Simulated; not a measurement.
# NaFeZr2F11, PBE: a self-consistent calculation at fixed positions

Program: an electronic-structure code (development build), plane waves with its own PAW datasets. The cell is strained, with displaced atoms. It was generated, and needn't be a real material.

## Input

Lengths are in Å, energies in eV and positions fractional. Keys for the starting density, mixing and convergence are left out.

```yaml
crystal:
  lattice:
    - [4.42198, 3.296486, -0.009676]
    - [4.400719, -3.267863, -0.000538]
    - [3.34195, 0.020257, -6.773635]
  atoms:
    - { symbol: Na, position: [0.002833, 0.997298, 0.989432] }
    - { symbol: Fe, position: [0.006006, 0.003586, 0.498585] }
    - { symbol: Zr, position: [0.502302, 0.504301, 0.764411] }
    - { symbol: Zr, position: [0.490185, 0.497491, 0.240907] }
    - { symbol: F, position: [0.489459, 0.48938, 0.504461] }
    - { symbol: F, position: [0.338962, 0.670427, 0.006374] }
    - { symbol: F, position: [0.680969, 0.321175, 0.003979] }
    - { symbol: F, position: [0.249249, 0.253954, 0.340135] }
    - { symbol: F, position: [0.743369, 0.751071, 0.644332] }
    - { symbol: F, position: [0.264431, 0.273542, 0.893645] }
    - { symbol: F, position: [0.727731, 0.73377, 0.110553] }
    - { symbol: F, position: [0.221092, 0.808423, 0.681518] }
    - { symbol: F, position: [0.200858, 0.767793, 0.318903] }
    - { symbol: F, position: [0.783042, 0.182091, 0.314862] }
    - { symbol: F, position: [0.795276, 0.229663, 0.692808] }
kpoints:
  mp_grid: { grid: [4, 4, 3], shift: [0.5, 0.0, 0.0] }
magnetization:
  spin_polarized: false
scf:
  occupations: { method: fermi_dirac, width: 0.0124 }
  lower_state_search: "off"
hamiltonian:
  pseudopotentials: { kind: paw }
  xc: pbe
basis:
  ecutwfc: 420
```

## Result

- Free energy: -23242.0387 eV per cell, -1549.4692 eV per atom (its zero depends on the PAW datasets)
- Energy extrapolated to zero smearing: -23242.0387 eV per cell
- Valence electrons: 126
- k-points at the start of the run: 24
- Spin: not polarised

Electrons near each atom are the smooth valence density's integral over a sphere (radii in Å: Na 1.40, Fe 1.40, Zr 1.40, F 0.96). The spheres may overlap, only waves up to 11 Å⁻¹ are summed, and the values aren't ionic charges.

| Atom | Electrons |
|---|---|
| Na 1 | 8.55 |
| Fe 2 | 15.84 |
| Zr 3 | 10.99 |
| Zr 4 | 11.06 |
| F 5 | 6.84 |
| F 6 | 6.81 |
| F 7 | 6.79 |
| F 8 | 6.79 |
| F 9 | 6.77 |
| F 10 | 6.80 |
| F 11 | 6.79 |
| F 12 | 6.77 |
| F 13 | 6.79 |
| F 14 | 6.75 |
| F 15 | 6.78 |

Long-wave Fourier components of the smooth valence density, as its integral over the cell times exp(-iG·r), in electrons:

| h k l | d, Å | Re | Im |
|---|---|---|---|
| 0 0 1 | 6.770 | -6.15 | -0.28 |
| 1 0 0 | 5.062 | -3.89 | -1.08 |
| 0 1 0 | 5.039 | -3.35 | -0.49 |
| 1 0 1 | 4.759 | -13.2 | 1.24 |
| 0 1 1 | 4.727 | -12.2 | -0.32 |
| 1 1 1 | 4.358 | -6.62 | 0.15 |
| 1 1 0 | 3.954 | 53.1 | 0.20 |
| 1 0 -1 | 3.591 | -6.56 | 0.86 |
| 0 1 -1 | 3.589 | -7.65 | -0.64 |
| 1 1 2 | 3.430 | 3.03 | 0.52 |
| 0 0 2 | 3.385 | 6.00 | 0.47 |
| 1 -1 0 | 3.282 | 33.6 | 1.89 |
| 1 0 2 | 3.281 | 37.2 | 1.96 |
| 0 1 2 | 3.266 | 37.9 | 1.80 |

This state isn't known to be the ground state.
